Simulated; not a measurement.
# SGd2Pd3Cd3, PBE: a self-consistent calculation at fixed positions

Program: an electronic-structure code (development build), plane waves with its own PAW datasets. The cell is a crystal's, with a point defect. It was generated, and needn't be a real material.

## Input

Lengths are in Å, energies in eV and positions fractional. Keys for the starting density, mixing and convergence are left out.

```yaml
crystal:
  lattice:
    - [3.88879, 6.658534, 0.115901]
    - [-3.78817, 6.600441, 0.090265]
    - [0.013247, 0.061506, 3.897766]
  atoms:
    - { symbol: S, position: [0.587989, 0.41411, 0.010151] }
    - { symbol: Gd, position: [0.412859, 0.998522, 0.981911] }
    - { symbol: Gd, position: [0.991924, 0.590235, 0.996339] }
    - { symbol: Pd, position: [0.997717, 0.994831, 0.010463] }
    - { symbol: Pd, position: [0.662499, 0.666487, 0.487811] }
    - { symbol: Pd, position: [0.339382, 0.332261, 0.502541] }
    - { symbol: Cd, position: [0.257957, 0.738256, 0.509954] }
    - { symbol: Cd, position: [0.752985, 0.989228, 0.505625] }
    - { symbol: Cd, position: [0.006768, 0.243394, 0.482839] }
kpoints:
  mp_grid: { grid: [3, 3, 5], shift: [0.0, 0.0, 0.5] }
magnetization:
  spin_polarized: false
scf:
  occupations: { method: fermi_dirac }
  lower_state_search: "off"
hamiltonian:
  pseudopotentials: { kind: paw }
  xc: pbe
basis:
  ecutwfc: 420
```

## Result

- Free energy: -65238.0172 eV per cell, -7248.6686 eV per atom (its zero depends on the PAW datasets)
- Energy extrapolated to zero smearing: -65237.0851 eV per cell
- Valence electrons: 156
- k-points at the start of the run: 23
- Spin: not polarised

Electrons near each atom are the smooth valence density's integral over a sphere (radii in Å: S 1.32, Gd 1.40, Pd 1.40, Cd 1.40). The spheres may overlap, only waves up to 11 Å⁻¹ are summed, and the values aren't ionic charges.

| Atom | Electrons |
|---|---|
| S 1 | 4.98 |
| Gd 2 | 15.84 |
| Gd 3 | 15.83 |
| Pd 4 | 17.32 |
| Pd 5 | 17.21 |
| Pd 6 | 17.19 |
| Cd 7 | 18.76 |
| Cd 8 | 18.81 |
| Cd 9 | 18.79 |

Long-wave Fourier components of the smooth valence density, as its integral over the cell times exp(-iG·r), in electrons:

| h k l | d, Å | Re | Im |
|---|---|---|---|
| 1 0 0 | 6.686 | 14.7 | -5.12 |
| 1 1 0 | 6.627 | -3.80 | 0.60 |
| 0 1 0 | 6.600 | 15.7 | 7.61 |
| 0 0 1 | 3.896 | -31.4 | -0.40 |
| 2 1 0 | 3.854 | 15.8 | -11.9 |
| 1 -1 0 | 3.838 | 9.11 | 15.2 |
| 1 2 0 | 3.804 | 14.3 | 11.5 |
| 1 1 1 | 3.405 | -8.07 | -1.40 |
| 1 0 1 | 3.398 | 13.4 | -5.78 |
| 0 1 1 | 3.370 | 8.67 | 5.38 |
| 2 0 0 | 3.343 | 5.00 | 9.70 |
| 0 1 -1 | 3.341 | 12.0 | 3.00 |
| 1 0 -1 | 3.336 | 9.02 | -0.31 |
| 1 1 -1 | 3.314 | -2.95 | 0.85 |

This state isn't known to be the ground state.
